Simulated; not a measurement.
# Ag2Se4Ti2, r2SCAN with spin-orbit coupling: a self-consistent calculation at fixed positions

Program: an electronic-structure code (development build), plane waves with its own PAW datasets. The cell is a known structure type with other elements put in, at an estimated volume. It was generated, and needn't be a real material.

## Input

Lengths are in Å, energies in eV and positions fractional. Keys for the starting density, mixing and convergence are left out.

```yaml
crystal:
  lattice:
    - [0.0, 5.931738, 0.0]
    - [5.931738, 0.0, 0.0]
    - [2.965869, 2.965869, -5.353104]
  atoms:
    - { symbol: Ag, position: [0.0, 0.0, 0.0] }
    - { symbol: Ag, position: [0.75, 0.25, 0.5] }
    - { symbol: Se, position: [0.375, 0.395, 0.75] }
    - { symbol: Se, position: [0.605, 0.125, 0.25] }
    - { symbol: Se, position: [0.875, 0.855, 0.75] }
    - { symbol: Se, position: [0.145, 0.625, 0.25] }
    - { symbol: Ti, position: [0.5, 0.5, 0.0], spin: 1, spin_axis: [-0.71408, 0.48347, -0.50631] }
    - { symbol: Ti, position: [0.25, 0.75, 0.5], spin: 1, spin_axis: [-0.71408, 0.48347, -0.50631] }
kpoints:
  mp_grid: { grid: [4, 4, 4], shift: [0.0, 0.0, 0.0] }
magnetization:
  noncollinear: true
  spin_orbit: true
scf:
  occupations: { method: fermi_dirac, width: 0.0873 }
hamiltonian:
  pseudopotentials: { kind: paw_fr }
  xc: r2scan
basis:
  ecutwfc: 500
```

## Result

- Free energy: -42104.6119 eV per cell, -5263.0765 eV per atom (its zero depends on the PAW datasets)
- Energy extrapolated to zero smearing: -42104.5543 eV per cell
- Valence electrons: 126
- k-points at the start of the run: 64
- Spin: spinor wavefunctions
- Total spin moment of the cell: about (-1.4, 1.0, -1.0) μB

Electrons near each atom are the smooth valence density's integral over a sphere (radii in Å: Ag 1.40, Se 1.40, Ti 1.40). The spheres may overlap, only waves up to 11 Å⁻¹ are summed, and the values aren't ionic charges. The spin moments are the program's own, under a smooth weight round each atom that overlaps its neighbours', so an atom can show some of a neighbour's spin and they needn't add up to the total.

| Atom | Electrons | Spin moment (x, y, z), μB |
|---|---|---|
| Ag 1 | 18.17 | 0.01, -0.01, 0.01 |
| Ag 2 | 18.17 | 0.01, -0.01, 0.01 |
| Se 3 | 15.29 | 0.01, -0.01, 0.01 |
| Se 4 | 15.29 | 0.01, -0.01, 0.01 |
| Se 5 | 15.29 | 0.01, -0.01, 0.01 |
| Se 6 | 15.29 | 0.01, -0.01, 0.01 |
| Ti 7 | 11.02 | -0.59, 0.40, -0.42 |
| Ti 8 | 11.02 | -0.59, 0.40, -0.42 |

Long-wave Fourier components of the smooth valence density, as its integral over the cell times exp(-iG·r), in electrons:

| h k l | d, Å | Re | Im |
|---|---|---|---|
| 0 1 0 | 5.189 | 4.09 | -4.09 |
| 0 1 1 | 5.189 | 4.09 | 4.09 |
| 1 0 0 | 5.189 | 4.09 | 4.09 |
| 1 0 1 | 5.189 | 4.09 | -4.09 |
| 1 1 0 | 3.302 | 42.5 | 46.0 |
| 1 1 2 | 3.302 | 42.5 | -46.0 |
| 1 -1 1 | 3.302 | 42.5 | 46.0 |
| 1 -1 -1 | 3.302 | 42.5 | -46.0 |
| 0 1 2 | 3.058 | 7.41 | -7.41 |
| 0 1 -1 | 3.058 | 7.41 | 7.41 |
| 1 0 2 | 3.058 | 7.41 | 7.41 |
| 1 0 -1 | 3.058 | 7.41 | -7.41 |
| 0 2 1 | 2.966 | -3.13 | 0.00 |
| 2 0 1 | 2.966 | -3.13 | 0.00 |

This state isn't known to be the ground state.
